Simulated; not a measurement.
# I2O4Sr2Bi2, PBE: a self-consistent calculation at fixed positions

Program: an electronic-structure code (development build), plane waves with its own PAW datasets. The cell is strained, with displaced atoms. It was generated, and needn't be a real material.

## Input

Lengths are in Å, energies in eV and positions fractional. Keys for the starting density, mixing and convergence are left out.

```yaml
crystal:
  lattice:
    - [5.915925, 0.01425, -0.031487]
    - [2.941541, -6.555471, 0.045028]
    - [0.030758, 0.051514, -5.571319]
  atoms:
    - { symbol: I, position: [0.732003, 0.536491, 0.732666] }
    - { symbol: I, position: [0.245789, 0.495164, 0.254548] }
    - { symbol: O, position: [0.239951, 0.999492, 0.002449] }
    - { symbol: O, position: [0.739554, 0.016893, 0.506292] }
    - { symbol: O, position: [0.757121, 0.000233, 0.006881] }
    - { symbol: O, position: [0.250183, 0.987033, 0.483119] }
    - { symbol: Sr, position: [0.417415, 0.174474, 0.737731] }
    - { symbol: Sr, position: [0.604092, 0.813177, 0.244979] }
    - { symbol: Bi, position: [0.070683, 0.85488, 0.738977] }
    - { symbol: Bi, position: [0.915519, 0.154308, 0.24015] }
kpoints:
  mp_grid: { grid: [4, 3, 3], shift: [0.0, 0.5, 0.0] }
magnetization:
  spin_polarized: false
scf:
  occupations: { method: fermi_dirac }
  lower_state_search: "off"
hamiltonian:
  pseudopotentials: { kind: paw }
  xc: pbe
basis:
  ecutwfc: 420
```

## Result

- Free energy: -49184.5450 eV per cell, -4918.4545 eV per atom (its zero depends on the PAW datasets)
- Energy extrapolated to zero smearing: -49184.5450 eV per cell
- Valence electrons: 108
- k-points at the start of the run: 19
- Spin: not polarised

Electrons near each atom are the smooth valence density's integral over a sphere (radii in Å: I 1.40, O 0.95, Sr 1.40, Bi 1.40). The spheres may overlap, only waves up to 11 Å⁻¹ are summed, and the values aren't ionic charges.

| Atom | Electrons |
|---|---|
| I 1 | 15.16 |
| I 2 | 15.16 |
| O 3 | 5.67 |
| O 4 | 5.71 |
| O 5 | 5.71 |
| O 6 | 5.67 |
| Sr 7 | 8.24 |
| Sr 8 | 8.21 |
| Bi 9 | 12.77 |
| Bi 10 | 12.79 |

Long-wave Fourier components of the smooth valence density, as its integral over the cell times exp(-iG·r), in electrons:

| h k l | d, Å | Re | Im |
|---|---|---|---|
| 0 1 0 | 6.562 | 15.0 | 2.69 |
| 0 0 1 | 5.570 | -2.39 | -0.82 |
| 1 0 0 | 5.403 | 7.31 | 1.61 |
| 1 1 0 | 5.383 | 7.20 | 0.75 |
| 0 1 -1 | 4.286 | 9.96 | -1.31 |
| 0 1 1 | 4.208 | -6.73 | 0.04 |
| 1 0 1 | 3.912 | -7.95 | -1.83 |
| 1 1 1 | 3.875 | 9.12 | -0.68 |
| 1 1 -1 | 3.867 | -8.55 | 0.74 |
| 1 0 -1 | 3.845 | 10.3 | 1.70 |
| 1 -1 0 | 3.525 | 7.19 | 0.59 |
| 1 2 0 | 3.509 | 11.2 | -0.63 |
| 0 2 0 | 3.281 | 27.6 | -4.61 |
| 1 -1 1 | 3.008 | 45.2 | 5.79 |

This state isn't known to be the ground state.
